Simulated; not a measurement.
# Sr2F2Cl2, r2SCAN0: a self-consistent calculation at fixed positions

Program: an electronic-structure code (development build), plane waves with its own PAW datasets. The cell is strained, with displaced atoms. It was generated, and needn't be a real material. It carries a charge of +1 e.

## Input

Lengths are in Å, energies in eV and positions fractional. Keys for the starting density, mixing and convergence are left out.

```yaml
crystal:
  lattice:
    - [4.070018, -0.029399, -0.023594]
    - [-0.029399, 4.171274, 0.049666]
    - [-0.039788, 0.083757, 7.051727]
  atoms:
    - { symbol: Sr, position: [0.247789, 0.287249, 0.195102] }
    - { symbol: Sr, position: [0.742267, 0.739666, 0.821502] }
    - { symbol: F, position: [0.751358, 0.242724, 0.008551] }
    - { symbol: F, position: [0.267711, 0.702014, 0.007148] }
    - { symbol: Cl, position: [0.267645, 0.247159, 0.660768] }
    - { symbol: Cl, position: [0.748489, 0.766131, 0.336757] }
kpoints:
  mp_grid: { grid: [3, 3, 2], shift: [0, 0, 0] }
magnetization:
  spin_polarized: false
scf:
  occupations: { method: fermi_dirac }
hamiltonian:
  pseudopotentials: { kind: paw }
  xc: r2scan0
total_charge: 1
basis:
  ecutwfc: 500
```

## Result

The hybrid ran on the mesh above. Its free energy and density were then corrected to a 5×4×3 mesh, by adding the change that an r2SCAN run showed between the two meshes.

- Free energy: -10913.5381 eV per cell, -1818.9230 eV per atom (its zero depends on the PAW datasets)
- Valence electrons: 47
- k-points at the start of the run: 10
- Spin: not polarised

Electrons near each atom are the smooth valence density's integral over a sphere (radii in Å: Sr 1.40, F 0.96, Cl 1.28). The spheres may overlap, only waves up to 11 Å⁻¹ are summed, and the values aren't ionic charges.

| Atom | Electrons |
|---|---|
| Sr 1 | 8.05 |
| Sr 2 | 7.97 |
| F 3 | 6.76 |
| F 4 | 6.79 |
| Cl 5 | 6.05 |
| Cl 6 | 6.03 |

Long-wave Fourier components of the smooth valence density, as the integral over the cell of the density times exp(-iG·r), in electrons:

| h k l | d, Å | Re | Im |
|---|---|---|---|
| 0 0 1 | 7.050 | 13.5 | -1.06 |
| 0 1 0 | 4.170 | -2.88 | -0.20 |
| 1 0 0 | 4.069 | -1.44 | 0.01 |
| 0 1 1 | 3.627 | -5.34 | 1.06 |
| 0 1 -1 | 3.553 | 0.53 | -0.26 |
| 1 0 -1 | 3.542 | 2.50 | 1.28 |
| 0 0 2 | 3.525 | 0.43 | -0.42 |
| 1 0 1 | 3.507 | -3.36 | -0.04 |
| 1 -1 0 | 2.933 | 4.92 | 3.48 |
| 1 1 0 | 2.892 | -4.35 | 2.30 |
| 1 -1 -1 | 2.732 | -11.7 | 2.32 |
| 0 1 2 | 2.724 | -11.8 | 0.98 |
| 1 -1 1 | 2.685 | -8.19 | 3.13 |
| 1 1 1 | 2.684 | 11.5 | 0.61 |

This state isn't known to be the ground state.
